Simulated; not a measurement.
# P, a composed functional: a self-consistent calculation at fixed positions

Program: an electronic-structure code (development build), plane waves with its own PAW datasets. The system is an isolated atom, molecule or cluster in a periodic box.

## Input

Lengths are in Å, energies in eV and positions fractional. Keys for the starting density, mixing and convergence are left out.

```yaml
crystal:
  lattice:
    - [10.387592, 0.0, 0.0]
    - [0.0, 9.633117, 0.0]
    - [0.0, 0.0, 10.405985]
  atoms:
    - { symbol: P, position: [0.628494, 0.147399, 0.484396] }
kpoints:
  mp_grid: { grid: [1, 1, 1], shift: [0.0, 0.0, 0.0] }
magnetization:
  spin_polarized: false
scf:
  occupations: { method: fermi_dirac }
  lower_state_search: "off"
hamiltonian:
  pseudopotentials: { kind: paw }
  xc: { exchange: rpw86, correlation: pbe }
basis:
  ecutwfc: 420
```

## Result

- Free energy: -764.1328 eV per cell, -764.1328 eV per atom (its zero depends on the PAW datasets)
- Energy extrapolated to zero smearing: -763.9248 eV per cell
- Valence electrons: 5
- k-points at the start of the run: 1
- Spin: not polarised

Electrons near each atom are the smooth valence density's integral over a sphere (radii in Å: P 1.39). The spheres may overlap, only waves up to 11 Å⁻¹ are summed, and the values aren't ionic charges.

| Atom | Electrons |
|---|---|
| P 1 | 3.68 |

Long-wave Fourier components of the smooth valence density, as its integral over the cell times exp(-iG·r), in electrons:

| h k l | d, Å | Re | Im |
|---|---|---|---|
| 0 0 1 | 10.406 | -4.51 | -0.44 |
| 1 0 0 | 10.388 | -3.13 | 3.28 |
| 0 1 0 | 9.633 | 2.68 | -3.57 |
| 1 0 1 | 7.352 | 3.13 | -2.68 |
| 1 0 -1 | 7.352 | 2.54 | -3.24 |
| 0 1 1 | 7.069 | -2.75 | 2.99 |
| 0 1 -1 | 7.069 | -2.11 | 3.47 |
| 1 1 0 | 7.063 | 0.66 | 4.00 |
| 1 -1 0 | 7.063 | -4.03 | -0.48 |
| 1 1 1 | 5.844 | -0.24 | -3.69 |
| 1 1 -1 | 5.844 | -0.95 | -3.57 |
| 1 -1 1 | 5.844 | 3.61 | 0.79 |
| 1 -1 -1 | 5.844 | 3.69 | 0.08 |
| 0 0 2 | 5.203 | 3.35 | 0.67 |

This state isn't known to be the ground state.
